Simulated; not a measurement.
# Pt5Lu, revPBE: a self-consistent calculation at fixed positions

Program: an electronic-structure code (development build), plane waves with its own PAW datasets. The cell is a known structure type with other elements put in, then strained and with its atoms displaced. It was generated, and needn't be a real material.

## Input

Lengths are in Å, energies in eV and positions fractional. Keys for the starting density, mixing and convergence are left out.

```yaml
crystal:
  lattice:
    - [5.289887, 0.015683, -0.000975]
    - [-2.631362, 4.542141, -0.019001]
    - [-0.000794, -0.018311, 4.339675]
  atoms:
    - { symbol: Pt, position: [0.480013, 0.025225, 0.520501] }
    - { symbol: Pt, position: [0.528991, 0.489071, 0.465078] }
    - { symbol: Pt, position: [0.961051, 0.455353, 0.51103] }
    - { symbol: Pt, position: [0.380775, 0.683328, 0.973406] }
    - { symbol: Pt, position: [0.660735, 0.33469, 0.024345] }
    - { symbol: Lu, position: [0.959705, 0.934233, 0.962482] }
kpoints:
  mp_grid: { grid: [4, 4, 4], shift: [0.0, 0.5, 0.5] }
magnetization:
  spin_polarized: false
scf:
  occupations: { method: fermi_dirac, width: 0.0566 }
  lower_state_search: "off"
hamiltonian:
  pseudopotentials: { kind: paw }
  xc: revpbe
basis:
  ecutwfc: 420
```

## Result

- Free energy: -77405.5563 eV per cell, -12900.9260 eV per atom (its zero depends on the PAW datasets)
- Energy extrapolated to zero smearing: -77405.5236 eV per cell
- Valence electrons: 115
- k-points at the start of the run: 32
- Spin: not polarised

Electrons near each atom are the smooth valence density's integral over a sphere (radii in Å: Pt 1.40, Lu 1.40). The spheres may overlap, only waves up to 11 Å⁻¹ are summed, and the values aren't ionic charges.

| Atom | Electrons |
|---|---|
| Pt 1 | 17.48 |
| Pt 2 | 17.64 |
| Pt 3 | 17.36 |
| Pt 4 | 17.16 |
| Pt 5 | 17.54 |
| Lu 6 | 22.84 |

Long-wave Fourier components of the smooth valence density, as its integral over the cell times exp(-iG·r), in electrons:

| h k l | d, Å | Re | Im |
|---|---|---|---|
| 1 0 0 | 4.585 | -12.5 | 11.8 |
| 1 -1 0 | 4.561 | -4.99 | -9.47 |
| 0 1 0 | 4.550 | -8.06 | 1.92 |
| 0 0 1 | 4.340 | 6.03 | 4.70 |
| 1 0 -1 | 3.159 | 11.3 | -2.41 |
| 0 1 -1 | 3.154 | 20.9 | 6.13 |
| 1 -1 1 | 3.150 | 16.6 | 3.09 |
| 1 0 1 | 3.145 | 15.6 | 8.14 |
| 1 -1 -1 | 3.138 | 22.3 | 3.68 |
| 0 1 1 | 3.127 | 11.6 | 20.1 |
| 2 -1 0 | 2.645 | 24.2 | 3.55 |
| 1 1 0 | 2.638 | 22.1 | 0.73 |
| 1 -2 0 | 2.625 | 23.4 | -12.8 |
| 2 0 0 | 2.292 | 31.4 | 10.5 |

This state isn't known to be the ground state.
